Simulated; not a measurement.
# La2Ir2B2, PBE: a self-consistent calculation at fixed positions

Program: an electronic-structure code (development build), plane waves with its own PAW datasets. The cell is a known structure type with other elements put in, at an estimated volume. It was generated, and needn't be a real material.

## Input

Lengths are in Å, energies in eV and positions fractional. Keys for the starting density, mixing and convergence are left out.

```yaml
crystal:
  lattice:
    - [4.063721, 0.0, 0.0]
    - [-2.03186, 3.519287, 0.0]
    - [0.0, 0.0, 7.769186]
  atoms:
    - { symbol: La, position: [0.0, 0.0, 0.0] }
    - { symbol: La, position: [0.0, 0.0, 0.5] }
    - { symbol: Ir, position: [0.3333, 0.6667, 0.25], spin: 1.0 }
    - { symbol: Ir, position: [0.6666, 0.3333, 0.75], spin: 1.0 }
    - { symbol: B, position: [0.3333, 0.6667, 0.75] }
    - { symbol: B, position: [0.6666, 0.3333, 0.25] }
kpoints:
  mp_grid: { grid: [5, 5, 3], shift: [0.0, 0.0, 0.5] }
magnetization:
  spin_polarized: true
scf:
  occupations: { method: fermi_dirac, width: 0.0294 }
hamiltonian:
  pseudopotentials: { kind: paw }
  xc: pbe
basis:
  ecutwfc: 420
```

## Result

- Free energy: -36684.9279 eV per cell, -6114.1546 eV per atom (its zero depends on the PAW datasets)
- Energy extrapolated to zero smearing: -36684.9206 eV per cell
- Valence electrons: 62
- k-points at the start of the run: 18
- Spin: collinear, with every site's spin moment under 0.01 μB

Electrons near each atom are the smooth valence density's integral over a sphere (radii in Å: La 1.40, Ir 1.40, B 1.15). The spheres may overlap, only waves up to 11 Å⁻¹ are summed, and the values aren't ionic charges.

| Atom | Electrons |
|---|---|
| La 1 | 8.32 |
| La 2 | 8.32 |
| Ir 3 | 16.05 |
| Ir 4 | 16.05 |
| B 5 | 2.57 |
| B 6 | 2.57 |

Long-wave Fourier components of the smooth valence density, as its integral over the cell times exp(-iG·r), in electrons:

| h k l | d, Å | Re | Im |
|---|---|---|---|
| 0 0 2 | 3.885 | -16.7 | 0.00 |
| 0 1 0 | 3.519 | -2.80 | 0.00 |
| 1 -1 0 | 3.519 | -2.80 | 0.00 |
| 1 0 0 | 3.519 | -2.80 | 0.00 |
| 0 1 1 | 3.206 | 15.8 | 0.00 |
| 0 1 -1 | 3.206 | -15.8 | 0.00 |
| 1 -1 1 | 3.206 | 15.8 | 0.00 |
| 1 -1 -1 | 3.206 | -15.8 | 0.00 |
| 1 0 1 | 3.206 | -15.8 | 0.00 |
| 1 0 -1 | 3.206 | 15.8 | 0.00 |
| 0 1 2 | 2.608 | 15.6 | 0.00 |
| 0 1 -2 | 2.608 | 15.6 | 0.00 |
| 1 -1 2 | 2.608 | 15.6 | 0.00 |
| 1 -1 -2 | 2.608 | 15.6 | 0.00 |

This state isn't known to be the ground state.
